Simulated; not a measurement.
# RuMo2B2, PBE: a self-consistent calculation at fixed positions

Program: an electronic-structure code (development build), plane waves with its own PAW datasets. The cell is a known structure type with other elements put in, at an estimated volume. It was generated, and needn't be a real material.

## Input

Lengths are in Å, energies in eV and positions fractional. Keys for the starting density, mixing and convergence are left out.

```yaml
crystal:
  lattice:
    - [0.0, 0.0, 3.248896]
    - [3.611587, -2.324289, 1.624448]
    - [3.611587, 2.324289, -1.624448]
  atoms:
    - { symbol: Ru, position: [0.0, 0.0, 0.0] }
    - { symbol: Mo, position: [0.5, 0.7, 0.7] }
    - { symbol: Mo, position: [0.5, 0.3, 0.3] }
    - { symbol: B, position: [0.8, 0.7, 0.3] }
    - { symbol: B, position: [0.2, 0.3, 0.7] }
kpoints:
  mp_grid: { grid: [7, 5, 5], shift: [0.0, 0.0, 0.0] }
magnetization:
  spin_polarized: false
scf:
  occupations: { method: methfessel_paxton, width: 0.1578 }
  lower_state_search: "off"
hamiltonian:
  pseudopotentials: { kind: paw }
  xc: pbe
basis:
  ecutwfc: 420
```

## Result

- Free energy: -16104.2278 eV per cell, -3220.8456 eV per atom (its zero depends on the PAW datasets)
- Energy extrapolated to zero smearing: -16104.2268 eV per cell
- Valence electrons: 50
- k-points at the start of the run: 54
- Spin: not polarised

Electrons near each atom are the smooth valence density's integral over a sphere (radii in Å: Ru 1.40, Mo 1.40, B 1.15). The spheres may overlap, only waves up to 11 Å⁻¹ are summed, and the values aren't ionic charges.

| Atom | Electrons |
|---|---|
| Ru 1 | 15.93 |
| Mo 2 | 12.92 |
| Mo 3 | 12.92 |
| B 4 | 3.27 |
| B 5 | 3.27 |

Long-wave Fourier components of the smooth valence density, as its integral over the cell times exp(-iG·r), in electrons:

| h k l | d, Å | Re | Im |
|---|---|---|---|
| 0 0 1 | 3.909 | 4.59 | 0.00 |
| 0 1 0 | 3.909 | 4.59 | 0.00 |
| 0 1 1 | 3.612 | -0.06 | 0.00 |
| 1 0 -1 | 2.963 | 11.5 | 0.00 |
| 1 1 0 | 2.963 | 11.5 | 0.00 |
| 1 0 0 | 2.663 | -4.11 | 0.00 |
| 1 1 -1 | 2.663 | -4.12 | 0.00 |
| 0 1 -1 | 2.324 | 17.0 | 0.00 |
| 1 0 -2 | 2.143 | 14.7 | 0.00 |
| 1 1 1 | 2.143 | 14.7 | 0.00 |
| 1 2 0 | 2.143 | 14.7 | 0.00 |
| 1 -1 -1 | 2.143 | 14.7 | 0.00 |
| 0 1 2 | 2.138 | 13.9 | 0.00 |
| 0 2 1 | 2.138 | 13.9 | 0.00 |

This state isn't known to be the ground state.
